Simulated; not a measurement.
# Ta3Li9, r2SCAN: a self-consistent calculation at fixed positions

Program: an electronic-structure code (development build), plane waves with its own PAW datasets. The cell is a slab in vacuum. It was generated, and needn't be a real material.

## Input

Lengths are in Å, energies in eV and positions fractional. Keys for the starting density, mixing and convergence are left out.

```yaml
crystal:
  lattice:
    - [3.701028, 0.0, 0.0]
    - [-0.028135, 3.729079, 0.0]
    - [0.0, 0.0, 27.48475098]
  atoms:
    - { symbol: Ta, position: [0.892421, 0.110353, 0.385239] }
    - { symbol: Ta, position: [0.394718, 0.633919, 0.54058193] }
    - { symbol: Ta, position: [0.88635, 0.092178, 0.69023054] }
    - { symbol: Li, position: [0.391056, 0.618209, 0.3866554] }
    - { symbol: Li, position: [0.917311, 0.1277, 0.53735701] }
    - { symbol: Li, position: [0.416325, 0.642084, 0.6907376] }
    - { symbol: Li, position: [0.896142, 0.623885, 0.30973143] }
    - { symbol: Li, position: [0.397309, 0.122023, 0.46287201] }
    - { symbol: Li, position: [0.88586, 0.667686, 0.61630923] }
    - { symbol: Li, position: [0.366087, 0.138143, 0.3092624] }
    - { symbol: Li, position: [0.874231, 0.656569, 0.46197282] }
    - { symbol: Li, position: [0.400725, 0.122276, 0.61222991] }
kpoints:
  mp_grid: { grid: [5, 5, 1], shift: [0.0, 0.0, 0.0] }
magnetization:
  spin_polarized: false
scf:
  occupations: { method: fermi_dirac, width: 0.0647 }
  lower_state_search: "off"
hamiltonian:
  pseudopotentials: { kind: paw }
  xc: r2scan
efield:
  axis: 3
  dipole_correction: true
  amplitude: 0.212
basis:
  ecutwfc: 500
```

## Result

- Free energy: -31665.2744 eV per cell, -2638.7729 eV per atom (its zero depends on the PAW datasets)
- Energy extrapolated to zero smearing: -31665.1646 eV per cell
- Valence electrons: 66
- k-points at the start of the run: 13
- Spin: not polarised

Electrons near each atom are the smooth valence density's integral over a sphere (radii in Å: Ta 1.40, Li 1.40). The spheres may overlap, only waves up to 11 Å⁻¹ are summed, and the values aren't ionic charges.

| Atom | Electrons |
|---|---|
| Ta 1 | 10.96 |
| Ta 2 | 10.97 |
| Ta 3 | 10.88 |
| Li 4 | 3.23 |
| Li 5 | 3.22 |
| Li 6 | 3.13 |
| Li 7 | 2.76 |
| Li 8 | 2.99 |
| Li 9 | 3.08 |
| Li 10 | 2.76 |
| Li 11 | 3.00 |
| Li 12 | 3.06 |

Long-wave Fourier components of the smooth valence density, as its integral over the cell times exp(-iG·r), in electrons:

| h k l | d, Å | Re | Im |
|---|---|---|---|
| 0 0 1 | 27.485 | -45.5 | 5.20 |
| 0 0 2 | 13.742 | 6.02 | -1.78 |
| 0 0 3 | 9.162 | 14.6 | -5.11 |
| 0 0 4 | 6.871 | -6.79 | 3.32 |
| 0 0 5 | 5.497 | -6.75 | 8.81 |
| 0 0 6 | 4.581 | 5.70 | -19.3 |
| 0 0 7 | 3.926 | 4.68 | 17.7 |
| 0 1 0 | 3.729 | 6.86 | -1.43 |
| 1 0 0 | 3.701 | 4.27 | 4.09 |
| 0 1 1 | 3.695 | -3.87 | 0.13 |
| 0 1 -1 | 3.695 | -0.92 | -2.18 |
| 1 0 1 | 3.668 | -1.15 | -1.44 |
| 1 0 -1 | 3.668 | 0.20 | -0.10 |
| 0 1 2 | 3.599 | -1.72 | 7.87 |

This state isn't known to be the ground state.
